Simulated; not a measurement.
# I2Sm2Bi4O8, PBE: a self-consistent calculation at fixed positions

Program: an electronic-structure code (development build), plane waves with its own PAW datasets. The cell is a slab in vacuum. It was generated, and needn't be a real material.

## Input

Lengths are in Å, energies in eV and positions fractional. Keys for the starting density, mixing and convergence are left out.

```yaml
crystal:
  lattice:
    - [9.279612, 0.0, 0.0]
    - [0.071484, -3.938151, 0.0]
    - [0.0, 0.0, 18.224601]
  atoms:
    - { symbol: I, position: [0.492457, 0.951681, 0.160522] }
    - { symbol: I, position: [0.49554, 0.946251, 0.372097] }
    - { symbol: Sm, position: [0.002287, 0.950204, 0.15202] }
    - { symbol: Sm, position: [0.981615, 0.977644, 0.372383] }
    - { symbol: Bi, position: [0.703734, 0.489951, 0.053935] }
    - { symbol: Bi, position: [0.711746, 0.442939, 0.267828] }
    - { symbol: Bi, position: [0.274705, 0.496777, 0.059397] }
    - { symbol: Bi, position: [0.25395, 0.461864, 0.262765] }
    - { symbol: O, position: [0.843279, 0.004332, 0.059107] }
    - { symbol: O, position: [0.829954, 0.923916, 0.262095] }
    - { symbol: O, position: [0.854194, 0.466539, 0.159057] }
    - { symbol: O, position: [0.821387, 0.481328, 0.36952] }
    - { symbol: O, position: [0.148575, 0.980646, 0.048258] }
    - { symbol: O, position: [0.159354, 0.963573, 0.26715] }
    - { symbol: O, position: [0.156498, 0.483493, 0.158221] }
    - { symbol: O, position: [0.142697, 0.438846, 0.370979] }
kpoints:
  mp_grid: { grid: [2, 5, 1], shift: [0.5, 0.0, 0.0] }
magnetization:
  spin_polarized: false
scf:
  occupations: { method: fermi_dirac }
  lower_state_search: "off"
hamiltonian:
  pseudopotentials: { kind: paw }
  xc: pbe
basis:
  ecutwfc: 420
```

## Result

- Free energy: -85635.0899 eV per cell, -5352.1931 eV per atom (its zero depends on the PAW datasets)
- Energy extrapolated to zero smearing: -85634.3231 eV per cell
- Valence electrons: 174
- k-points at the start of the run: 5
- Spin: not polarised

Electrons near each atom are the smooth valence density's integral over a sphere (radii in Å: I 1.40, Sm 1.40, Bi 1.40, O 0.95). The spheres may overlap, only waves up to 11 Å⁻¹ are summed, and the values aren't ionic charges.

| Atom | Electrons |
|---|---|
| I 1 | 15.11 |
| I 2 | 15.07 |
| Sm 3 | 13.74 |
| Sm 4 | 13.57 |
| Bi 5 | 12.60 |
| Bi 6 | 12.77 |
| Bi 7 | 12.73 |
| Bi 8 | 12.90 |
| O 9 | 5.55 |
| O 10 | 5.64 |
| O 11 | 5.60 |
| O 12 | 5.59 |
| O 13 | 5.58 |
| O 14 | 5.70 |
| O 15 | 5.76 |
| O 16 | 5.55 |

Long-wave Fourier components of the smooth valence density, as its integral over the cell times exp(-iG·r), in electrons:

| h k l | d, Å | Re | Im |
|---|---|---|---|
| 0 0 1 | 18.225 | 28.4 | -124 |
| 1 0 0 | 9.278 | 13.4 | 0.36 |
| 0 0 2 | 9.112 | -26.9 | -14.3 |
| 1 0 1 | 8.268 | 1.38 | -12.4 |
| 1 0 -1 | 8.268 | 1.23 | 7.84 |
| 1 0 2 | 6.501 | -6.20 | -0.54 |
| 1 0 -2 | 6.501 | 0.82 | 1.47 |
| 0 0 3 | 6.075 | 19.1 | -29.9 |
| 1 0 3 | 5.082 | 1.22 | -0.66 |
| 1 0 -3 | 5.082 | -0.51 | 6.74 |
| 2 0 0 | 4.639 | -7.17 | -4.11 |
| 0 0 4 | 4.556 | -24.8 | -21.2 |
| 2 0 1 | 4.496 | -23.3 | -1.79 |
| 2 0 -1 | 4.496 | -18.4 | -4.33 |

This state isn't known to be the ground state.
